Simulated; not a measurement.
# Cs2MoCl6, r2SCAN: a self-consistent calculation at fixed positions

Program: an electronic-structure code (development build), plane waves with its own PAW datasets. The cell matches entry 8102884 of the Crystallography Open Database, at 1.005 times its volume per atom.

## Input

Lengths are in Å, energies in eV and positions fractional. Keys for the starting density, mixing and convergence are left out.

```yaml
crystal:
  lattice:
    - [0.0, 5.114065, 5.114065]
    - [5.114065, 0.0, 5.114065]
    - [5.114065, 5.114065, 0.0]
  atoms:
    - { symbol: Cs, position: [0.25, 0.25, 0.25] }
    - { symbol: Cs, position: [0.75, 0.75, 0.75] }
    - { symbol: Mo, position: [0.0, 0.0, 0.0] }
    - { symbol: Cl, position: [0.2306, 0.7694, 0.2306] }
    - { symbol: Cl, position: [0.2306, 0.7694, 0.7694] }
    - { symbol: Cl, position: [0.7694, 0.2306, 0.7694] }
    - { symbol: Cl, position: [0.7694, 0.2306, 0.2306] }
    - { symbol: Cl, position: [0.2306, 0.2306, 0.7694] }
    - { symbol: Cl, position: [0.7694, 0.7694, 0.2306] }
kpoints:
  mp_grid: { grid: [3, 3, 3], shift: [0.0, 0.0, 0.0] }
magnetization:
  spin_polarized: false
scf:
  occupations: { method: gaussian, width: 0.0781 }
  lower_state_search: "off"
hamiltonian:
  pseudopotentials: { kind: paw }
  xc: r2scan
basis:
  ecutwfc: 500
```

## Result

- Free energy: -22855.4994 eV per cell, -2539.4999 eV per atom (its zero depends on the PAW datasets)
- Energy extrapolated to zero smearing: -22855.4718 eV per cell
- Valence electrons: 74
- k-points at the start of the run: 4
- Spin: not polarised

Electrons near each atom are the smooth valence density's integral over a sphere (radii in Å: Cs 1.40, Mo 1.40, Cl 1.28). The spheres may overlap, only waves up to 11 Å⁻¹ are summed, and the values aren't ionic charges.

| Atom | Electrons |
|---|---|
| Cs 1 | 6.68 |
| Cs 2 | 6.68 |
| Mo 3 | 12.65 |
| Cl 4 | 6.27 |
| Cl 5 | 6.27 |
| Cl 6 | 6.27 |
| Cl 7 | 6.27 |
| Cl 8 | 6.27 |
| Cl 9 | 6.27 |

Long-wave Fourier components of the smooth valence density, as its integral over the cell times exp(-iG·r), in electrons:

| h k l | d, Å | Re | Im |
|---|---|---|---|
| 0 0 1 | 5.905 | 15.9 | 0.00 |
| 0 1 0 | 5.905 | 15.9 | 0.00 |
| 1 0 0 | 5.905 | 15.9 | 0.00 |
| 1 1 1 | 5.905 | 15.9 | 0.00 |
| 0 1 1 | 5.114 | 10.6 | 0.00 |
| 1 0 1 | 5.114 | 10.6 | 0.00 |
| 1 1 0 | 5.114 | 10.6 | 0.00 |
| 0 1 -1 | 3.616 | 8.82 | 0.00 |
| 1 0 -1 | 3.616 | 8.82 | 0.00 |
| 1 1 2 | 3.616 | 8.82 | 0.00 |
| 1 2 1 | 3.616 | 8.82 | 0.00 |
| 1 -1 0 | 3.616 | 8.82 | 0.00 |
| 2 1 1 | 3.616 | 8.82 | 0.00 |
| 0 1 2 | 3.084 | 6.91 | 0.00 |

This state isn't known to be the ground state.
